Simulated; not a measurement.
# Tb4Ag4, PBE: a self-consistent calculation at fixed positions

Program: an electronic-structure code (development build), plane waves with its own PAW datasets. The cell is disordered. It was generated, and needn't be a real material.

## Input

Lengths are in Å, energies in eV and positions fractional. Keys for the starting density, mixing and convergence are left out.

```yaml
crystal:
  lattice:
    - [5.813743, -0.104842, -0.743733]
    - [0.58416, 6.771798, 0.402189]
    - [0.512179, -0.646839, 4.905203]
  atoms:
    - { symbol: Tb, position: [0.744703, 0.050931, 0.148478] }
    - { symbol: Tb, position: [0.891671, 0.7366, 0.668584] }
    - { symbol: Tb, position: [0.380013, 0.866115, 0.517342] }
    - { symbol: Tb, position: [0.003993, 0.271401, 0.640983] }
    - { symbol: Ag, position: [0.702815, 0.477481, 0.045157] }
    - { symbol: Ag, position: [0.494148, 0.429584, 0.502579] }
    - { symbol: Ag, position: [0.131587, 0.530757, 0.200433] }
    - { symbol: Ag, position: [0.252106, 0.151168, 0.122164] }
kpoints:
  mp_grid: { grid: [3, 3, 4], shift: [0.5, 0.0, 0.0] }
magnetization:
  spin_polarized: false
scf:
  occupations: { method: fermi_dirac }
  lower_state_search: "off"
hamiltonian:
  pseudopotentials: { kind: paw }
  xc: pbe
basis:
  ecutwfc: 420
```

## Result

- Free energy: -70116.6200 eV per cell, -8764.5775 eV per atom (its zero depends on the PAW datasets)
- Energy extrapolated to zero smearing: -70115.0420 eV per cell
- Valence electrons: 152
- k-points at the start of the run: 19
- Spin: not polarised

Electrons near each atom are the smooth valence density's integral over a sphere (radii in Å: Tb 1.40, Ag 1.40). The spheres may overlap, only waves up to 11 Å⁻¹ are summed, and the values aren't ionic charges.

| Atom | Electrons |
|---|---|
| Tb 1 | 16.96 |
| Tb 2 | 17.00 |
| Tb 3 | 16.94 |
| Tb 4 | 16.97 |
| Ag 5 | 18.15 |
| Ag 6 | 18.14 |
| Ag 7 | 18.20 |
| Ag 8 | 18.20 |

Long-wave Fourier components of the smooth valence density, as the integral over the cell of the density times exp(-iG·r), in electrons:

| h k l | d, Å | Re | Im |
|---|---|---|---|
| 0 1 0 | 6.784 | -16.4 | -13.4 |
| 1 0 0 | 5.851 | 5.88 | 1.16 |
| 0 0 1 | 4.964 | -7.47 | -16.3 |
| 1 1 0 | 4.565 | -8.54 | -7.14 |
| 1 -1 0 | 4.307 | 3.64 | -4.07 |
| 0 1 -1 | 4.128 | 13.9 | -14.4 |
| 0 1 1 | 3.894 | -10.6 | -14.6 |
| 1 0 -1 | 3.817 | 21.0 | 2.80 |
| 1 0 1 | 3.754 | -2.61 | 23.9 |
| 1 1 -1 | 3.455 | -24.6 | 1.80 |
| 0 2 0 | 3.392 | 14.3 | 2.54 |
| 1 -1 1 | 3.296 | 8.34 | 1.89 |
| 1 1 1 | 3.272 | 5.37 | 3.96 |
| 1 -1 -1 | 3.212 | -5.67 | -17.0 |

This state isn't known to be the ground state. Spin polarisation was switched off, and a magnetic state may lie much lower.
